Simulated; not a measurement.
# CdHgO2, r2SCANh: a self-consistent calculation at fixed positions

Program: an electronic-structure code (development build), plane waves with its own PAW datasets. The cell is strained, with displaced atoms. It was generated, and needn't be a real material.

## Input

Lengths are in Å, energies in eV and positions fractional. Keys for the starting density, mixing and convergence are left out.

```yaml
crystal:
  lattice:
    - [3.012878, 1.808702, 0.01115]
    - [2.990183, -1.769697, -0.007557]
    - [0.127178, -0.030986, -5.963967]
  atoms:
    - { symbol: Cd, position: [0.004177, 0.991578, 0.013146] }
    - { symbol: Hg, position: [0.505294, 0.549872, 0.504583] }
    - { symbol: O, position: [0.32498, 0.411603, 0.21406] }
    - { symbol: O, position: [0.677681, 0.678535, 0.78727] }
kpoints:
  mp_grid: { grid: [4, 4, 2], shift: [0, 0, 0] }
magnetization:
  spin_polarized: false
scf:
  occupations: { method: fermi_dirac }
hamiltonian:
  pseudopotentials: { kind: paw }
  xc: r2scanh
basis:
  ecutwfc: 500
```

## Result

The hybrid ran on the mesh above. Its free energy and density were then corrected to a 6×6×3 mesh, by adding the change that an r2SCAN run showed between the two meshes.

- Free energy: -23229.4378 eV per cell, -5807.3595 eV per atom (its zero depends on the PAW datasets)
- Valence electrons: 52
- k-points at the start of the run: 20
- Spin: not polarised

Electrons near each atom are the smooth valence density's integral over a sphere (radii in Å: Cd 1.40, Hg 1.40, O 0.95). The spheres may overlap, only waves up to 11 Å⁻¹ are summed, and the values aren't ionic charges.

| Atom | Electrons |
|---|---|
| Cd 1 | 18.59 |
| Hg 2 | 18.85 |
| O 3 | 5.66 |
| O 4 | 5.66 |

Long-wave Fourier components of the smooth valence density, as its integral over the cell times exp(-iG·r), in electrons:

| h k l | d, Å | Re | Im |
|---|---|---|---|
| 0 0 1 | 5.964 | 2.85 | -0.96 |
| 1 0 0 | 3.091 | -3.13 | 0.09 |
| 0 1 0 | 3.056 | -4.28 | 6.31 |
| 1 1 0 | 3.001 | 22.0 | -2.92 |
| 0 0 2 | 2.982 | 17.5 | -2.84 |
| 1 0 1 | 2.746 | 15.9 | -1.98 |
| 1 0 -1 | 2.743 | 30.6 | 0.63 |
| 0 1 1 | 2.741 | 16.4 | -2.14 |
| 1 1 1 | 2.703 | 8.49 | 1.46 |
| 0 1 -1 | 2.698 | 27.8 | -2.81 |
| 1 1 -1 | 2.658 | -6.03 | 7.13 |
| 0 1 2 | 2.155 | 3.60 | 1.54 |
| 1 0 2 | 2.148 | 1.21 | -1.14 |
| 1 0 -2 | 2.144 | 6.60 | 1.21 |

This state isn't known to be the ground state.
